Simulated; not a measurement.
# Cu3VSe4, a composed functional: a self-consistent calculation at fixed positions

Program: an electronic-structure code (development build), plane waves with its own PAW datasets. The cell matches entry 8101225 of the Crystallography Open Database, at 0.970 times its volume per atom.

## Input

Lengths are in Å, energies in eV and positions fractional. Keys for the starting density, mixing and convergence are left out.

```yaml
crystal:
  lattice:
    - [5.508241, 0.0, 0.0]
    - [0.0, 5.508241, 0.0]
    - [0.0, 0.0, 5.508241]
  atoms:
    - { symbol: Cu, position: [0.0, 0.5, 0.5] }
    - { symbol: Cu, position: [0.5, 0.0, 0.5] }
    - { symbol: Cu, position: [0.5, 0.5, 0.0] }
    - { symbol: V, position: [0.5, 0.5, 0.5] }
    - { symbol: Se, position: [0.2554, 0.2554, 0.2554] }
    - { symbol: Se, position: [0.2554, 0.7446, 0.7446] }
    - { symbol: Se, position: [0.7446, 0.7446, 0.2554] }
    - { symbol: Se, position: [0.7446, 0.2554, 0.7446] }
kpoints:
  mp_grid: { grid: [3, 3, 3], shift: [0.5, 0.5, 0.5] }
magnetization:
  spin_polarized: false
scf:
  occupations: { method: fermi_dirac }
  lower_state_search: "off"
hamiltonian:
  pseudopotentials: { kind: paw }
  xc: { exchange: r2scan, correlation: pbesol }
basis:
  ecutwfc: 500
```

## Result

- Free energy: -44769.3791 eV per cell, -5596.1724 eV per atom (its zero depends on the PAW datasets)
- Energy extrapolated to zero smearing: -44769.3778 eV per cell
- Valence electrons: 134
- k-points at the start of the run: 4
- Spin: not polarised

Electrons near each atom are the smooth valence density's integral over a sphere (radii in Å: Cu 1.40, V 1.40, Se 1.40). The spheres may overlap, only waves up to 11 Å⁻¹ are summed, and the values aren't ionic charges.

| Atom | Electrons |
|---|---|
| Cu 1 | 18.82 |
| Cu 2 | 18.82 |
| Cu 3 | 18.82 |
| V 4 | 12.56 |
| Se 5 | 15.27 |
| Se 6 | 15.27 |
| Se 7 | 15.27 |
| Se 8 | 15.27 |

Long-wave Fourier components of the smooth valence density, as its integral over the cell times exp(-iG·r), in electrons:

| h k l | d, Å | Re | Im |
|---|---|---|---|
| 0 0 1 | 5.508 | -30.3 | 0.00 |
| 0 1 0 | 5.508 | -30.3 | 0.00 |
| 1 0 0 | 5.508 | -30.3 | 0.00 |
| 0 1 1 | 3.895 | -6.27 | 0.00 |
| 0 1 -1 | 3.895 | -6.27 | 0.00 |
| 1 0 1 | 3.895 | -6.27 | 0.00 |
| 1 0 -1 | 3.895 | -6.27 | 0.00 |
| 1 1 0 | 3.895 | -6.27 | 0.00 |
| 1 -1 0 | 3.895 | -6.27 | 0.00 |
| 1 1 1 | 3.180 | 36.2 | 45.1 |
| 1 1 -1 | 3.180 | 36.2 | -45.1 |
| 1 -1 1 | 3.180 | 36.2 | -45.1 |
| 1 -1 -1 | 3.180 | 36.2 | 45.1 |
| 0 0 2 | 2.754 | 8.75 | 0.00 |

This state isn't known to be the ground state.
